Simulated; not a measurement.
# SeH2, PBEsol: a self-consistent calculation at fixed positions

Program: an electronic-structure code (development build), plane waves with its own PAW datasets. The cell is a crystal's, with a point defect. It was generated, and needn't be a real material.

## Input

Lengths are in Å, energies in eV and positions fractional. Keys for the starting density, mixing and convergence are left out.

```yaml
crystal:
  lattice:
    - [1.743025, 3.017414, -0.020004]
    - [-1.726253, 3.00773, -0.138328]
    - [0.192315, -0.148577, 5.763902]
  atoms:
    - { symbol: Se, position: [0.637964, 0.649931, 0.754302] }
    - { symbol: H, position: [0.975771, 0.052751, 0.981223] }
    - { symbol: H, position: [0.070898, 0.91907, 0.540664] }
kpoints:
  mp_grid: { grid: [6, 6, 3], shift: [0.5, 0.0, 0.5] }
magnetization:
  spin_polarized: false
scf:
  occupations: { method: fermi_dirac }
  lower_state_search: "off"
hamiltonian:
  pseudopotentials: { kind: paw }
  xc: pbesol
basis:
  ecutwfc: 420
```

## Result

- Free energy: -5452.1054 eV per cell, -1817.3685 eV per atom (its zero depends on the PAW datasets)
- Energy extrapolated to zero smearing: -5452.0818 eV per cell
- Valence electrons: 18
- k-points at the start of the run: 54
- Spin: not polarised

Electrons near each atom are the smooth valence density's integral over a sphere (radii in Å: Se 1.40, H 0.66). The spheres may overlap, only waves up to 11 Å⁻¹ are summed, and the values aren't ionic charges.

| Atom | Electrons |
|---|---|
| Se 1 | 14.53 |
| H 2 | 0.44 |
| H 3 | 0.45 |

Long-wave Fourier components of the smooth valence density, as the integral over the cell of the density times exp(-iG·r), in electrons:

| h k l | d, Å | Re | Im |
|---|---|---|---|
| 0 0 1 | 5.748 | 0.41 | 14.5 |
| 1 0 0 | 3.013 | -5.93 | 8.01 |
| 1 1 0 | 3.010 | -1.40 | -10.5 |
| 0 1 0 | 2.991 | -5.28 | 8.76 |
| 0 0 2 | 2.874 | -9.45 | 0.42 |
| 0 1 -1 | 2.750 | 8.15 | 5.56 |
| 1 1 -1 | 2.725 | -9.84 | 1.74 |
| 1 0 1 | 2.705 | -7.72 | -5.78 |
| 1 0 -1 | 2.633 | 7.32 | 6.62 |
| 1 1 1 | 2.611 | 9.43 | -2.43 |
| 0 1 1 | 2.566 | -7.93 | -5.61 |
| 0 1 -2 | 2.166 | 5.73 | -6.42 |
| 1 1 -2 | 2.135 | 2.13 | 8.15 |
| 1 0 2 | 2.114 | 5.42 | -6.75 |

This state isn't known to be the ground state.
